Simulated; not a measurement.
# C4Os2, PBEsol with spin-orbit coupling: a self-consistent calculation at fixed positions

Program: an electronic-structure code (development build), plane waves with its own PAW datasets. The cell is a known structure type with other elements put in, at an estimated volume. It was generated, and needn't be a real material.

## Input

Lengths are in Å, energies in eV and positions fractional. Keys for the starting density, mixing and convergence are left out.

```yaml
crystal:
  lattice:
    - [4.47207753, 0.0, 0.0]
    - [0.0, 4.47207753, 0.0]
    - [0.0, 0.0, 3.16281411]
  atoms:
    - { symbol: C, position: [0.313, 0.313, 0.0] }
    - { symbol: C, position: [0.187, 0.813, 0.5] }
    - { symbol: C, position: [0.687, 0.687, 0.0] }
    - { symbol: C, position: [0.813, 0.187, 0.5] }
    - { symbol: Os, position: [0.0, 0.0, 0.0], spin: 2, spin_axis: [0.0, 0.0, 1.0] }
    - { symbol: Os, position: [0.5, 0.5, 0.5], spin: 2, spin_axis: [0.0, 0.0, 1.0] }
kpoints:
  mp_grid: { grid: [4, 4, 6], shift: [0.0, 0.0, 0.0] }
magnetization:
  noncollinear: true
  spin_orbit: true
scf:
  occupations: { method: fermi_dirac }
hamiltonian:
  pseudopotentials: { kind: paw_fr }
  xc: pbesol
basis:
  ecutwfc: 420
```

## Result

- Free energy: -23535.2980 eV per cell, -3922.5497 eV per atom (its zero depends on the PAW datasets)
- Energy extrapolated to zero smearing: -23535.2452 eV per cell
- Valence electrons: 48
- k-points at the start of the run: 24
- Spin: spinor wavefunctions, with every site's spin moment under 0.01 μB

Electrons near each atom are the smooth valence density's integral over a sphere (radii in Å: C 1.06, Os 1.40). The spheres may overlap, only waves up to 11 Å⁻¹ are summed, and the values aren't ionic charges.

| Atom | Electrons |
|---|---|
| C 1 | 3.96 |
| C 2 | 3.96 |
| C 3 | 3.96 |
| C 4 | 3.96 |
| Os 5 | 15.96 |
| Os 6 | 15.96 |

Long-wave Fourier components of the smooth valence density, as its integral over the cell times exp(-iG·r), in electrons:

| h k l | d, Å | Re | Im |
|---|---|---|---|
| 1 1 0 | 3.162 | 20.4 | 0.00 |
| 1 -1 0 | 3.162 | 20.4 | 0.00 |
| 0 1 1 | 2.582 | 12.3 | 0.00 |
| 0 1 -1 | 2.582 | 12.3 | 0.00 |
| 1 0 1 | 2.582 | 12.3 | 0.00 |
| 1 0 -1 | 2.582 | 12.3 | 0.00 |
| 1 1 1 | 2.236 | -5.02 | 0.00 |
| 1 1 -1 | 2.236 | -5.02 | 0.00 |
| 1 -1 1 | 2.236 | 5.02 | 0.00 |
| 1 -1 -1 | 2.236 | 5.02 | 0.00 |
| 0 2 0 | 2.236 | 8.07 | 0.00 |
| 2 0 0 | 2.236 | 8.07 | 0.00 |
| 1 2 0 | 2.000 | 3.08 | 0.00 |
| 1 -2 0 | 2.000 | -3.08 | 0.00 |

This state isn't known to be the ground state.
